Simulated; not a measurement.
# O4Cu2Li2, r2SCAN +U: a self-consistent calculation at fixed positions

Program: an electronic-structure code (development build), plane waves with its own PAW datasets. The cell is a known structure type with other elements put in, at an estimated volume. It was generated, and needn't be a real material.

## Input

Lengths are in Å, energies in eV and positions fractional. Keys for the starting density, mixing and convergence are left out.

```yaml
crystal:
  lattice:
    - [0.0, 2.68636237, 0.0]
    - [5.00640377, -2.68636237, 0.0]
    - [-0.66439583, 1.34318118, -4.91811038]
  atoms:
    - { symbol: O, position: [0.278, 0.3805, 0.205] }
    - { symbol: O, position: [0.278, 0.8805, 0.205] }
    - { symbol: O, position: [0.722, 0.1195, 0.795] }
    - { symbol: O, position: [0.722, 0.6195, 0.795] }
    - { symbol: Cu, position: [0.0, 0.0, 0.0] }
    - { symbol: Cu, position: [0.0, 0.5, 0.0] }
    - { symbol: Li, position: [0.5, 0.25, 0.5] }
    - { symbol: Li, position: [0.5, 0.75, 0.5] }
kpoints:
  mp_grid: { grid: [8, 4, 4], shift: [0.5, 0.5, 0.0] }
magnetization:
  spin_polarized: true
scf:
  occupations: { method: fermi_dirac }
hamiltonian:
  pseudopotentials: { kind: paw }
  xc: r2scan
  hubbard:
    projectors: all-electron-ortho-atomic
    sites: [{ species: Cu, l: d, u_eff: 6.32 }]
basis:
  ecutwfc: 500
```

## Result

- Free energy: -15941.9586 eV per cell, -1992.7448 eV per atom (its zero depends on the PAW datasets)
- Energy extrapolated to zero smearing: -15941.9536 eV per cell
- Valence electrons: 68
- k-points at the start of the run: 64
- Spin: collinear
- Total spin moment of the cell: about -4.0 μB

Electrons near each atom are the smooth valence density's integral over a sphere (radii in Å: O 0.95, Cu 1.40, Li 1.40). The spheres may overlap, only waves up to 11 Å⁻¹ are summed, and the values aren't ionic charges. The spin moments are the program's own, from other spheres that don't overlap.

| Atom | Electrons | Spin moment, μB |
|---|---|---|
| O 1 | 5.80 | -0.43 |
| O 2 | 5.80 | -0.43 |
| O 3 | 5.80 | -0.43 |
| O 4 | 5.80 | -0.43 |
| Cu 5 | 20.29 | -1.02 |
| Cu 6 | 20.29 | -1.02 |
| Li 7 | 3.11 | -0.01 |
| Li 8 | 3.11 | -0.01 |

Long-wave Fourier components of the smooth valence density, as its integral over the cell times exp(-iG·r), in electrons:

| h k l | d, Å | Re | Im |
|---|---|---|---|
| 0 0 1 | 4.918 | 35.0 | 0.00 |
| 0 2 0 | 2.481 | 23.8 | 0.00 |
| 0 0 2 | 2.459 | 16.2 | 0.00 |
| 0 2 -1 | 2.345 | 14.7 | 0.00 |
| 1 -2 1 | 2.331 | 19.4 | 0.00 |
| 1 0 0 | 2.331 | 19.4 | 0.00 |
| 1 -2 0 | 2.264 | 13.8 | 0.00 |
| 1 0 1 | 2.264 | 13.8 | 0.00 |
| 0 2 1 | 2.104 | 39.3 | 0.00 |
| 1 -2 2 | 1.977 | 36.2 | 0.00 |
| 1 0 -1 | 1.977 | 36.2 | 0.00 |
| 0 2 -2 | 1.877 | 12.1 | 0.00 |
| 1 0 2 | 1.861 | 14.4 | 0.00 |
| 1 -2 -1 | 1.861 | 14.4 | 0.00 |

This state isn't known to be the ground state.
